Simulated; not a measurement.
# HoS2Rb, PBE with spin-orbit coupling: a self-consistent calculation at fixed positions

Program: an electronic-structure code (development build), plane waves with its own PAW datasets. The cell is a known structure type with other elements put in, then strained and with its atoms displaced. It was generated, and needn't be a real material.

## Input

Lengths are in Å, energies in eV and positions fractional. Keys for the starting density, mixing and convergence are left out.

```yaml
crystal:
  lattice:
    - [4.140632, -0.034663, 0.041427]
    - [-2.100335, 3.558195, -0.010287]
    - [0.098223, -2.337843, 7.840365]
  atoms:
    - { symbol: Ho, position: [0.468389, 0.973881, 0.499353], spin: 4, spin_axis: [0.012, -0.28573, 0.95824] }
    - { symbol: S, position: [0.263423, 0.50297, 0.691874] }
    - { symbol: S, position: [0.756026, 0.551521, 0.318083] }
    - { symbol: Rb, position: [0.983613, 0.973164, 0.001345] }
kpoints:
  mp_grid: { grid: [5, 5, 3], shift: [0.5, 0.0, 0.5] }
magnetization:
  noncollinear: true
  spin_orbit: true
scf:
  occupations: { method: fermi_dirac }
hamiltonian:
  pseudopotentials: { kind: paw_fr }
  xc: pbe
basis:
  ecutwfc: 420
```

## Result

- Free energy: -16411.3946 eV per cell, -4102.8486 eV per atom (its zero depends on the PAW datasets)
- Energy extrapolated to zero smearing: -16411.3841 eV per cell
- Valence electrons: 42
- k-points at the start of the run: 75
- Spin: spinor wavefunctions
- Total spin moment of the cell: about (2.7, -2.5, 0.8) μB

Electrons near each atom are the smooth valence density's integral over a sphere (radii in Å: Ho 1.40, S 1.32, Rb 1.40). The spheres may overlap, only waves up to 11 Å⁻¹ are summed, and the values aren't ionic charges. The spin moments are the program's own, under a smooth weight round each atom that overlaps its neighbours', so an atom can show some of a neighbour's spin and they needn't add up to the total.

| Atom | Electrons | Spin moment (x, y, z), μB |
|---|---|---|
| Ho 1 | 18.76 | 2.52, -2.31, 0.69 |
| S 2 | 5.35 | 0.03, -0.03, 0.01 |
| S 3 | 5.36 | 0.03, -0.03, 0.01 |
| Rb 4 | 7.46 | 0.00, 0.00, 0.00 |

Long-wave Fourier components of the smooth valence density, as its integral over the cell times exp(-iG·r), in electrons:

| h k l | d, Å | Re | Im |
|---|---|---|---|
| 0 0 1 | 7.846 | -15.7 | 0.00 |
| 0 0 2 | 3.923 | 15.6 | 0.38 |
| 1 -1 0 | 3.551 | -8.58 | -0.71 |
| 1 0 0 | 3.518 | -9.66 | -2.40 |
| 0 1 -1 | 3.498 | -7.98 | -1.72 |
| 1 -1 1 | 3.457 | 13.0 | -0.33 |
| 0 1 0 | 3.396 | 12.7 | 4.31 |
| 1 0 -1 | 3.378 | 13.0 | 3.53 |
| 1 0 1 | 3.066 | 22.8 | 2.66 |
| 1 -1 -1 | 3.052 | 22.5 | 0.84 |
| 0 1 -2 | 3.026 | 21.8 | 2.39 |
| 1 -1 2 | 2.880 | -6.24 | -0.74 |
| 0 1 1 | 2.838 | -6.48 | -2.09 |
| 1 0 -2 | 2.806 | -5.39 | -1.99 |

This state isn't known to be the ground state. An open f shell has many self-consistent states, and a run often ends in a higher one.
